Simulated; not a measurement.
# Cd2Ca4S8, r2SCAN: a self-consistent calculation at fixed positions

Program: an electronic-structure code (development build), plane waves with its own PAW datasets. The cell is a known structure type with other elements put in, then strained and with its atoms displaced. It was generated, and needn't be a real material.

## Input

Lengths are in Å, energies in eV and positions fractional. Keys for the starting density, mixing and convergence are left out.

```yaml
crystal:
  lattice:
    - [0.072732, 5.706459, 5.301053]
    - [5.882609, -0.038731, 5.412515]
    - [5.815656, 5.750969, 0.028223]
  atoms:
    - { symbol: Cd, position: [0.082502, 0.119633, 0.083105] }
    - { symbol: Cd, position: [0.854724, 0.897111, 0.877907] }
    - { symbol: Ca, position: [0.517222, 0.47576, 0.499146] }
    - { symbol: Ca, position: [0.008322, 0.518269, 0.507999] }
    - { symbol: Ca, position: [0.500872, 0.528713, 0.98455] }
    - { symbol: Ca, position: [0.488073, 0.008714, 0.490262] }
    - { symbol: S, position: [0.228302, 0.271882, 0.267188] }
    - { symbol: S, position: [0.274871, 0.769652, 0.73643] }
    - { symbol: S, position: [0.24557, 0.311942, 0.739114] }
    - { symbol: S, position: [0.765742, 0.28464, 0.712492] }
    - { symbol: S, position: [0.767037, 0.278138, 0.242012] }
    - { symbol: S, position: [0.768689, 0.720372, 0.735882] }
    - { symbol: S, position: [0.309355, 0.680212, 0.232601] }
    - { symbol: S, position: [0.76934, 0.721688, 0.241957] }
kpoints:
  mp_grid: { grid: [3, 3, 3], shift: [0.0, 0.5, 0.0] }
magnetization:
  spin_polarized: false
scf:
  occupations: { method: fermi_dirac }
  lower_state_search: "off"
hamiltonian:
  pseudopotentials: { kind: paw }
  xc: r2scan
basis:
  ecutwfc: 500
```

## Result

- Free energy: -31082.5390 eV per cell, -2220.1814 eV per atom (its zero depends on the PAW datasets)
- Energy extrapolated to zero smearing: -31082.3112 eV per cell
- Valence electrons: 128
- k-points at the start of the run: 14
- Spin: not polarised

Electrons near each atom are the smooth valence density's integral over a sphere (radii in Å: Cd 1.40, Ca 1.40, S 1.32). The spheres may overlap, only waves up to 11 Å⁻¹ are summed, and the values aren't ionic charges.

| Atom | Electrons |
|---|---|
| Cd 1 | 18.86 |
| Cd 2 | 18.68 |
| Ca 3 | 8.71 |
| Ca 4 | 8.70 |
| Ca 5 | 8.73 |
| Ca 6 | 8.49 |
| S 7 | 5.10 |
| S 8 | 5.30 |
| S 9 | 5.44 |
| S 10 | 5.28 |
| S 11 | 5.41 |
| S 12 | 5.34 |
| S 13 | 5.36 |
| S 14 | 5.26 |

Long-wave Fourier components of the smooth valence density, as its integral over the cell times exp(-iG·r), in electrons:

| h k l | d, Å | Re | Im |
|---|---|---|---|
| 0 1 0 | 6.579 | 2.69 | -0.70 |
| 1 1 1 | 6.516 | 0.73 | -6.47 |
| 0 0 1 | 6.472 | 9.77 | 4.18 |
| 1 0 0 | 6.402 | 10.3 | 5.49 |
| 0 1 1 | 5.811 | 7.01 | 4.06 |
| 1 0 1 | 5.748 | 7.02 | 2.80 |
| 1 1 0 | 5.341 | 5.03 | -1.90 |
| 1 1 2 | 4.089 | -26.1 | -10.2 |
| 1 -1 0 | 4.084 | 30.6 | 8.51 |
| 1 2 1 | 3.983 | -27.5 | 5.13 |
| 0 1 -1 | 3.942 | 31.5 | -1.91 |
| 1 0 -1 | 3.884 | 29.9 | 1.80 |
| 2 1 1 | 3.884 | -26.0 | -15.4 |
| 0 2 1 | 3.502 | -29.5 | -2.81 |

This state isn't known to be the ground state.
